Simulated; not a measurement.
# PbTiO3, r2SCAN: a self-consistent calculation at fixed positions

Program: an electronic-structure code (development build), plane waves with its own PAW datasets. The cell matches entry 2107525 of the Crystallography Open Database, at 1.042 times its volume per atom.

## Input

Lengths are in Å, energies in eV and positions fractional. Keys for the starting density, mixing and convergence are left out.

```yaml
crystal:
  lattice:
    - [3.9886871, 0.0, 0.0]
    - [0.0, 3.9886871, 0.0]
    - [0.0, 0.0, 4.12495888]
  atoms:
    - { symbol: Pb, position: [0.0, 0.0, 0.0] }
    - { symbol: Ti, position: [0.5, 0.5, 0.5284] }
    - { symbol: O, position: [0.5, 0.5, 0.084] }
    - { symbol: O, position: [0.5, 0.0, 0.582] }
    - { symbol: O, position: [0.0, 0.5, 0.582] }
kpoints:
  mp_grid: { grid: [5, 5, 5], shift: [0.5, 0.5, 0.5] }
magnetization:
  spin_polarized: false
scf:
  occupations: { method: gaussian, width: 0.2479 }
  lower_state_search: "off"
hamiltonian:
  pseudopotentials: { kind: paw }
  xc: r2scan
basis:
  ecutwfc: 500
```

## Result

- Free energy: -16135.7548 eV per cell, -3227.1510 eV per atom (its zero depends on the PAW datasets)
- Energy extrapolated to zero smearing: -16135.7548 eV per cell
- Valence electrons: 44
- k-points at the start of the run: 18
- Spin: not polarised

Electrons near each atom are the smooth valence density's integral over a sphere (radii in Å: Pb 1.40, Ti 1.40, O 0.95). The spheres may overlap, only waves up to 11 Å⁻¹ are summed, and the values aren't ionic charges.

| Atom | Electrons |
|---|---|
| Pb 1 | 11.76 |
| Ti 2 | 11.67 |
| O 3 | 5.70 |
| O 4 | 5.70 |
| O 5 | 5.70 |

Long-wave Fourier components of the smooth valence density, as its integral over the cell times exp(-iG·r), in electrons:

| h k l | d, Å | Re | Im |
|---|---|---|---|
| 0 0 1 | 4.125 | -3.59 | 4.01 |
| 0 1 0 | 3.989 | -4.34 | 0.00 |
| 1 0 0 | 3.989 | -4.34 | 0.00 |
| 0 1 1 | 2.867 | 10.1 | 1.00 |
| 0 1 -1 | 2.867 | 10.1 | -1.00 |
| 1 0 1 | 2.867 | 10.1 | 1.00 |
| 1 0 -1 | 2.867 | 10.1 | -1.00 |
| 1 1 0 | 2.820 | 9.39 | 0.00 |
| 1 -1 0 | 2.820 | 9.39 | 0.00 |
| 1 1 1 | 2.328 | 9.45 | -4.51 |
| 1 1 -1 | 2.328 | 9.45 | 4.51 |
| 1 -1 1 | 2.328 | 9.45 | -4.51 |
| 1 -1 -1 | 2.328 | 9.45 | 4.51 |
| 0 0 2 | 2.062 | 14.0 | -9.97 |

This state isn't known to be the ground state.
